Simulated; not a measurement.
# F6PtMn, PBEsol: a self-consistent calculation at fixed positions

Program: an electronic-structure code (development build), plane waves with its own PAW datasets. The cell matches entry 1536610 of the Crystallography Open Database, at 0.982 times its volume per atom.

## Input

Lengths are in Å, energies in eV and positions fractional. Keys for the starting density, mixing and convergence are left out.

```yaml
crystal:
  lattice:
    - [5.059264, 0.0, 0.0]
    - [-2.529632, 4.381452, 0.0]
    - [0.0, -2.920965, 4.714687]
  atoms:
    - { symbol: F, position: [0.239, 0.888, 0.76] }
    - { symbol: F, position: [0.872, 0.111, 0.76] }
    - { symbol: F, position: [0.649, 0.521, 0.76] }
    - { symbol: F, position: [0.761, 0.112, 0.24] }
    - { symbol: F, position: [0.128, 0.889, 0.24] }
    - { symbol: F, position: [0.351, 0.479, 0.24] }
    - { symbol: Pt, position: [0.0, 0.0, 0.0] }
    - { symbol: Mn, position: [0.5, 0.0, 0.5] }
kpoints:
  mp_grid: { grid: [4, 5, 4], shift: [0.0, 0.5, 0.0] }
magnetization:
  spin_polarized: false
scf:
  occupations: { method: methfessel_paxton, width: 0.0136 }
  lower_state_search: "off"
hamiltonian:
  pseudopotentials: { kind: paw }
  xc: pbesol
basis:
  ecutwfc: 420
```

## Result

- Free energy: -21049.0541 eV per cell, -2631.1318 eV per atom (its zero depends on the PAW datasets)
- Energy extrapolated to zero smearing: -21049.0541 eV per cell
- Valence electrons: 75
- k-points at the start of the run: 42
- Spin: not polarised

Electrons near each atom are the smooth valence density's integral over a sphere (radii in Å: F 0.96, Pt 1.40, Mn 1.40). The spheres may overlap, only waves up to 11 Å⁻¹ are summed, and the values aren't ionic charges.

| Atom | Electrons |
|---|---|
| F 1 | 6.75 |
| F 2 | 6.75 |
| F 3 | 6.75 |
| F 4 | 6.75 |
| F 5 | 6.75 |
| F 6 | 6.75 |
| Pt 7 | 18.15 |
| Mn 8 | 14.51 |

Long-wave Fourier components of the smooth valence density, as its integral over the cell times exp(-iG·r), in electrons:

| h k l | d, Å | Re | Im |
|---|---|---|---|
| 0 0 1 | 4.715 | 4.00 | 0.00 |
| 0 1 -1 | 4.185 | 3.41 | 0.00 |
| 1 0 0 | 4.185 | 3.42 | 0.00 |
| 1 -1 0 | 4.185 | 3.41 | 0.00 |
| 0 1 0 | 3.725 | 30.2 | 0.00 |
| 1 0 -1 | 3.725 | 30.2 | 0.00 |
| 1 -1 1 | 3.725 | 30.2 | 0.00 |
| 0 1 -2 | 2.752 | 14.2 | 0.00 |
| 1 0 1 | 2.752 | 14.2 | 0.00 |
| 1 -1 -1 | 2.752 | 14.2 | 0.00 |
| 1 1 -1 | 2.530 | 5.03 | 0.00 |
| 1 -2 1 | 2.530 | 5.04 | 0.00 |
| 2 -1 0 | 2.530 | 5.03 | 0.00 |
| 0 1 1 | 2.377 | -1.45 | 0.00 |

This state isn't known to be the ground state.
